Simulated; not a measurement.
# C3H4, LDA: a self-consistent calculation at fixed positions

Program: an electronic-structure code (development build), plane waves with its own PAW datasets. The system is an isolated atom, molecule or cluster in a periodic box.

## Input

Lengths are in Å, energies in eV and positions fractional. Keys for the starting density, mixing and convergence are left out.

```yaml
crystal:
  lattice:
    - [10.760732, 0.0, 0.0]
    - [0.0, 13.385384, 0.0]
    - [0.0, 0.0, 10.766019]
  atoms:
    - { symbol: C, position: [0.465154283, 0.423879615, 0.472654607] }
    - { symbol: C, position: [0.478284099, 0.513218067, 0.477075488] }
    - { symbol: C, position: [0.483577571, 0.622660489, 0.484751892] }
    - { symbol: H, position: [0.449846814, 0.340531989, 0.465455397] }
    - { symbol: H, position: [0.463232592, 0.651422512, 0.576616782] }
    - { symbol: H, position: [0.423591228, 0.659468011, 0.423383218] }
    - { symbol: H, position: [0.576408772, 0.643158632, 0.465886142] }
kpoints:
  mp_grid: { grid: [1, 1, 1], shift: [0.0, 0.0, 0.0] }
magnetization:
  spin_polarized: false
scf:
  occupations: { method: fermi_dirac }
  lower_state_search: "off"
hamiltonian:
  pseudopotentials: { kind: paw }
  xc: lda
basis:
  ecutwfc: 420
```

## Result

- Free energy: -788.8116 eV per cell, -112.6874 eV per atom (its zero depends on the PAW datasets)
- Energy extrapolated to zero smearing: -788.8116 eV per cell
- Valence electrons: 16
- k-points at the start of the run: 1
- Spin: not polarised

Electrons near each atom are the smooth valence density's integral over a sphere (radii in Å: C 1.06, H 0.66). The spheres may overlap, only waves up to 11 Å⁻¹ are summed, and the values aren't ionic charges.

| Atom | Electrons |
|---|---|
| C 1 | 4.45 |
| C 2 | 4.57 |
| C 3 | 4.76 |
| H 4 | 0.76 |
| H 5 | 0.86 |
| H 6 | 0.91 |
| H 7 | 0.90 |

Long-wave Fourier components of the smooth valence density, as its integral over the cell times exp(-iG·r), in electrons:

| h k l | d, Å | Re | Im |
|---|---|---|---|
| 0 1 0 | 13.385 | -12.5 | 2.72 |
| 0 0 1 | 10.766 | -14.9 | -1.98 |
| 1 0 0 | 10.761 | -14.9 | -2.25 |
| 0 1 1 | 8.389 | 11.7 | -0.90 |
| 0 1 -1 | 8.389 | 11.7 | -4.07 |
| 1 1 0 | 8.387 | 11.5 | -0.75 |
| 1 -1 0 | 8.387 | 11.7 | 4.29 |
| 1 0 1 | 7.611 | 13.6 | 3.89 |
| 1 0 -1 | 7.611 | 14.2 | 0.26 |
| 0 2 0 | 6.693 | 4.72 | -2.83 |
| 1 1 1 | 6.616 | -10.5 | -0.73 |
| 1 1 -1 | 6.616 | -11.0 | 2.07 |
| 1 -1 1 | 6.616 | -10.8 | -5.47 |
| 1 -1 -1 | 6.616 | -11.2 | -2.43 |

This state isn't known to be the ground state.
